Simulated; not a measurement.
# KTbS2, r2SCAN0: a self-consistent calculation at fixed positions

Program: an electronic-structure code (development build), plane waves with its own PAW datasets. The cell matches entry 2020011 of the Crystallography Open Database, at 0.983 times its volume per atom.

## Input

Lengths are in Å, energies in eV and positions fractional. Keys for the starting density, mixing and convergence are left out.

```yaml
crystal:
  lattice:
    - [4.028546, 0.0, 0.0]
    - [-2.014273, 3.488829, 0.0]
    - [-2.014273, 1.162943, 7.252239]
  atoms:
    - { symbol: K, position: [0.0, 0.0, 0.0] }
    - { symbol: Tb, position: [0.5, 0.5, 0.5], spin: 6.0 }
    - { symbol: S, position: [0.23463, 0.76537, 0.70389] }
    - { symbol: S, position: [0.76537, 0.23463, 0.29611] }
kpoints:
  mp_grid: { grid: [3, 3, 2], shift: [0, 0, 0] }
magnetization:
  spin_polarized: true
scf:
  occupations: { method: fermi_dirac, width: 0.0676 }
hamiltonian:
  pseudopotentials: { kind: paw }
  xc: r2scan0
basis:
  ecutwfc: 500
```

## Result

The hybrid ran on the mesh above. Its free energy and density were then corrected to a 5×5×3 mesh, by adding the change that an r2SCAN run showed between the two meshes.

- Free energy: -13316.8076 eV per cell, -3329.2019 eV per atom (its zero depends on the PAW datasets)
- Valence electrons: 40
- k-points at the start of the run: 8
- Spin: collinear
- Total spin moment of the cell: about 6.0 μB

Electrons near each atom are the smooth valence density's integral over a sphere (radii in Å: K 1.40, Tb 1.40, S 1.32). The spheres may overlap, only waves up to 11 Å⁻¹ are summed, and the values aren't ionic charges. The spin moments are the program's own, from other spheres that don't overlap.

| Atom | Electrons | Spin moment, μB |
|---|---|---|
| K 1 | 7.86 | 0.00 |
| Tb 2 | 16.60 | 6.01 |
| S 3 | 5.45 | -0.03 |
| S 4 | 5.45 | -0.03 |

Long-wave Fourier components of the smooth valence density, as its integral over the cell times exp(-iG·r), in electrons:

| h k l | d, Å | Re | Im |
|---|---|---|---|
| 0 0 1 | 7.252 | -12.1 | 0.00 |
| 0 0 2 | 3.626 | 12.9 | 0.00 |
| 0 1 0 | 3.445 | -6.25 | 0.00 |
| 1 0 0 | 3.445 | -6.25 | 0.00 |
| 1 -1 -1 | 3.445 | -6.25 | 0.00 |
| 0 1 1 | 3.322 | 11.6 | 0.00 |
| 1 0 -1 | 3.322 | 11.6 | 0.00 |
| 1 -1 0 | 3.322 | 11.6 | 0.00 |
| 0 1 -1 | 2.937 | 21.1 | 0.00 |
| 1 0 1 | 2.937 | 21.1 | 0.00 |
| 1 -1 -2 | 2.937 | 21.1 | 0.00 |
| 0 1 2 | 2.722 | -3.92 | 0.00 |
| 1 0 -2 | 2.722 | -3.92 | 0.00 |
| 1 -1 1 | 2.722 | -3.92 | 0.00 |

This state isn't known to be the ground state. A hybrid can settle in a wrong state on a partly filled d or f shell, so these values are doubtful.
